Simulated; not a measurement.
# Ba2S6Ti2, a composed functional: a self-consistent calculation at fixed positions

Program: an electronic-structure code (development build), plane waves with its own PAW datasets. The cell is strained, with displaced atoms. It was generated, and needn't be a real material.

## Input

Lengths are in Å, energies in eV and positions fractional. Keys for the starting density, mixing and convergence are left out.

```yaml
crystal:
  lattice:
    - [6.66556, 0.024763, 0.09191]
    - [-3.311335, 5.833857, -0.071008]
    - [0.078581, -0.024734, 5.748343]
  atoms:
    - { symbol: Ba, position: [0.648307, 0.293465, 0.240952] }
    - { symbol: Ba, position: [0.308157, 0.638383, 0.731191] }
    - { symbol: S, position: [0.147443, 0.836933, 0.260732] }
    - { symbol: S, position: [0.318522, 0.146315, 0.742666] }
    - { symbol: S, position: [0.153639, 0.334791, 0.255636] }
    - { symbol: S, position: [0.808888, 0.162693, 0.746132] }
    - { symbol: S, position: [0.652917, 0.81056, 0.262696] }
    - { symbol: S, position: [0.846462, 0.696947, 0.747203] }
    - { symbol: Ti, position: [0.972392, 0.992756, 0.464121] }
    - { symbol: Ti, position: [0.997342, 0.03781, 0.009704] }
kpoints:
  mp_grid: { grid: [3, 3, 3], shift: [0.0, 0.0, 0.5] }
magnetization:
  spin_polarized: false
scf:
  occupations: { method: fermi_dirac }
  lower_state_search: "off"
hamiltonian:
  pseudopotentials: { kind: paw }
  xc: { exchange: { slater: 0.51, rpbe: 0.49 }, correlation: pbesol }
basis:
  ecutwfc: 420
```

## Result

- Free energy: -21932.5893 eV per cell, -2193.2589 eV per atom (its zero depends on the PAW datasets)
- Energy extrapolated to zero smearing: -21932.5518 eV per cell
- Valence electrons: 80
- k-points at the start of the run: 14
- Spin: not polarised

Electrons near each atom are the smooth valence density's integral over a sphere (radii in Å: Ba 1.40, S 1.32, Ti 1.40). The spheres may overlap, only waves up to 11 Å⁻¹ are summed, and the values aren't ionic charges.

| Atom | Electrons |
|---|---|
| Ba 1 | 7.31 |
| Ba 2 | 7.31 |
| S 3 | 5.41 |
| S 4 | 5.30 |
| S 5 | 5.48 |
| S 6 | 5.35 |
| S 7 | 5.42 |
| S 8 | 5.32 |
| Ti 9 | 11.53 |
| Ti 10 | 11.27 |

Long-wave Fourier components of the smooth valence density, as the integral over the cell of the density times exp(-iG·r), in electrons:

| h k l | d, Å | Re | Im |
|---|---|---|---|
| 0 1 0 | 5.846 | 19.4 | -2.27 |
| 1 0 0 | 5.808 | 18.9 | 1.24 |
| 1 -1 0 | 5.771 | 17.3 | 4.00 |
| 0 0 1 | 5.747 | -1.52 | -2.78 |
| 1 -1 1 | 4.130 | -1.84 | -2.02 |
| 1 0 1 | 4.126 | 3.41 | -2.01 |
| 0 1 -1 | 4.116 | 2.78 | -0.57 |
| 0 1 1 | 4.080 | -2.84 | -6.45 |
| 1 0 -1 | 4.045 | -2.70 | 1.13 |
| 1 -1 -1 | 4.016 | 1.55 | 2.66 |
| 1 1 0 | 3.375 | 17.0 | 2.89 |
| 1 -2 0 | 3.353 | 16.3 | -1.18 |
| 2 -1 0 | 3.332 | 17.0 | 3.57 |
| 1 -2 1 | 2.924 | -0.87 | 1.17 |

This state isn't known to be the ground state.
